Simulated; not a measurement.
# Lu2Mn4, PBEsol with spin-orbit coupling: a self-consistent calculation at fixed positions

Program: an electronic-structure code (development build), plane waves with its own PAW datasets. The cell is a known structure type with other elements put in, then strained and with its atoms displaced. It was generated, and needn't be a real material.

## Input

Lengths are in Å, energies in eV and positions fractional. Keys for the starting density, mixing and convergence are left out.

```yaml
crystal:
  lattice:
    - [-0.028676, 3.621852, 3.616025]
    - [3.575813, 0.068597, 3.518753]
    - [3.683362, 3.632129, -0.038952]
  atoms:
    - { symbol: Lu, position: [0.000184, 0.980865, 0.050921] }
    - { symbol: Lu, position: [0.271362, 0.21115, 0.267358] }
    - { symbol: Mn, position: [0.68531, 0.62365, 0.608958], spin: 4.5, spin_axis: [0.71202, 0.70212, -0.00753] }
    - { symbol: Mn, position: [0.149133, 0.599066, 0.611133], spin: 4.5, spin_axis: [0.71202, 0.70212, -0.00753] }
    - { symbol: Mn, position: [0.640422, 0.601604, 0.136714], spin: 4.5, spin_axis: [0.71202, 0.70212, -0.00753] }
    - { symbol: Mn, position: [0.607131, 0.203483, 0.575152], spin: 4.5, spin_axis: [0.71202, 0.70212, -0.00753] }
kpoints:
  mp_grid: { grid: [4, 5, 4], shift: [0.0, 0.5, 0.5] }
magnetization:
  noncollinear: true
  spin_orbit: true
scf:
  occupations: { method: fermi_dirac }
hamiltonian:
  pseudopotentials: { kind: paw_fr }
  xc: pbesol
basis:
  ecutwfc: 420
```

## Result

- Free energy: -44731.6529 eV per cell, -7455.2755 eV per atom (its zero depends on the PAW datasets)
- Energy extrapolated to zero smearing: -44731.5422 eV per cell
- Valence electrons: 110
- k-points at the start of the run: 80
- Spin: spinor wavefunctions
- Total spin moment of the cell: about (-0.4, -0.1, 0.2) μB

Electrons near each atom are the smooth valence density's integral over a sphere (radii in Å: Lu 1.40, Mn 1.40). The spheres may overlap, only waves up to 11 Å⁻¹ are summed, and the values aren't ionic charges. The spin moments are the program's own, under a smooth weight round each atom that overlaps its neighbours', so an atom can show some of a neighbour's spin and they needn't add up to the total.

| Atom | Electrons | Spin moment (x, y, z), μB |
|---|---|---|
| Lu 1 | 23.16 | 0.00, 0.00, 0.00 |
| Lu 2 | 23.14 | 0.01, 0.00, 0.00 |
| Mn 3 | 14.77 | 1.54, 0.44, -0.65 |
| Mn 4 | 14.92 | -1.22, -0.40, 0.50 |
| Mn 5 | 14.92 | -1.17, -0.29, 0.58 |
| Mn 6 | 15.10 | 0.44, 0.14, -0.20 |

Long-wave Fourier components of the smooth valence density, as the integral over the cell of the density times exp(-iG·r), in electrons:

| h k l | d, Å | Re | Im |
|---|---|---|---|
| 0 0 1 | 4.224 | -4.93 | -14.6 |
| 1 0 0 | 4.210 | 2.51 | -1.50 |
| 1 1 1 | 4.165 | 4.53 | -3.88 |
| 0 1 0 | 4.061 | -0.16 | -5.80 |
| 0 1 1 | 3.641 | 5.18 | -6.14 |
| 1 0 1 | 3.592 | 3.91 | -0.12 |
| 1 1 0 | 3.585 | 0.55 | 0.16 |
| 1 0 -1 | 2.604 | 29.6 | 0.69 |
| 1 1 2 | 2.586 | 28.8 | -2.86 |
| 2 1 1 | 2.559 | 32.3 | 0.29 |
| 1 -1 0 | 2.529 | 30.6 | -15.7 |
| 0 1 -1 | 2.516 | 31.2 | 16.3 |
| 1 2 1 | 2.507 | 31.4 | 13.3 |
| 0 1 2 | 2.224 | 20.5 | 20.6 |

This state isn't known to be the ground state.
